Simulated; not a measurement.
# S6Ba2Ag2Er2, r2SCAN: a self-consistent calculation at fixed positions

Program: an electronic-structure code (development build), plane waves with its own PAW datasets. The cell is disordered. It was generated, and needn't be a real material.

## Input

Lengths are in Å, energies in eV and positions fractional. Keys for the starting density, mixing and convergence are left out.

```yaml
crystal:
  lattice:
    - [7.170768, -0.078032, 0.649559]
    - [0.095708, 6.669167, -0.005663]
    - [0.717255, 0.378614, 6.958669]
  atoms:
    - { symbol: S, position: [0.827648, 0.345304, 0.526329] }
    - { symbol: S, position: [0.146443, 0.30375, 0.71587] }
    - { symbol: S, position: [0.515013, 0.277541, 0.328433] }
    - { symbol: S, position: [0.827059, 0.172124, 0.843099] }
    - { symbol: S, position: [0.342333, 0.263702, 0.063751] }
    - { symbol: S, position: [0.408624, 0.93025, 0.180524] }
    - { symbol: Ba, position: [0.65991, 0.5903, 0.974999] }
    - { symbol: Ba, position: [0.140808, 0.854124, 0.888649] }
    - { symbol: Ag, position: [0.968268, 0.27627, 0.153001] }
    - { symbol: Ag, position: [0.502582, 0.172591, 0.705824] }
    - { symbol: Er, position: [0.146098, 0.634767, 0.415337] }
    - { symbol: Er, position: [0.73162, 0.894918, 0.381446] }
kpoints:
  mp_grid: { grid: [3, 3, 3], shift: [0.0, 0.0, 0.5] }
magnetization:
  spin_polarized: false
scf:
  occupations: { method: gaussian, width: 0.2235 }
  lower_state_search: standard
hamiltonian:
  pseudopotentials: { kind: paw }
  xc: r2scan
basis:
  ecutwfc: 500
```

## Result

- Free energy: -56769.9328 eV per cell, -4730.8277 eV per atom (its zero depends on the PAW datasets)
- Energy extrapolated to zero smearing: -56769.5483 eV per cell
- Valence electrons: 138
- k-points at the start of the run: 14
- Spin: not polarised

Electrons near each atom are the smooth valence density's integral over a sphere (radii in Å: S 1.32, Ba 1.40, Ag 1.40, Er 1.40). The spheres may overlap, only waves up to 11 Å⁻¹ are summed, and the values aren't ionic charges.

| Atom | Electrons |
|---|---|
| S 1 | 5.23 |
| S 2 | 5.21 |
| S 3 | 5.19 |
| S 4 | 5.26 |
| S 5 | 5.26 |
| S 6 | 5.33 |
| Ba 7 | 7.37 |
| Ba 8 | 7.37 |
| Ag 9 | 17.98 |
| Ag 10 | 18.04 |
| Er 11 | 19.88 |
| Er 12 | 19.87 |

Long-wave Fourier components of the smooth valence density, as the integral over the cell of the density times exp(-iG·r), in electrons:

| h k l | d, Å | Re | Im |
|---|---|---|---|
| 1 0 0 | 7.068 | 5.77 | 6.59 |
| 0 0 1 | 6.866 | -11.7 | -16.1 |
| 0 1 0 | 6.660 | 7.13 | -17.1 |
| 1 0 1 | 5.476 | 7.91 | -21.0 |
| 0 1 1 | 4.918 | 15.5 | -12.3 |
| 1 -1 0 | 4.864 | -22.6 | 8.89 |
| 1 1 0 | 4.830 | -12.1 | 20.9 |
| 0 1 -1 | 4.654 | -15.9 | -21.1 |
| 1 0 -1 | 4.513 | -3.80 | 14.7 |
| 1 1 1 | 4.311 | 4.62 | -34.0 |
| 1 -1 1 | 4.152 | 42.6 | -3.06 |
| 1 -1 -1 | 3.809 | -13.7 | -5.89 |
| 1 1 -1 | 3.667 | 13.7 | -40.0 |
| 2 0 0 | 3.534 | 3.22 | -14.7 |

This state isn't known to be the ground state. Spin polarisation was switched off, and a magnetic state may lie much lower.
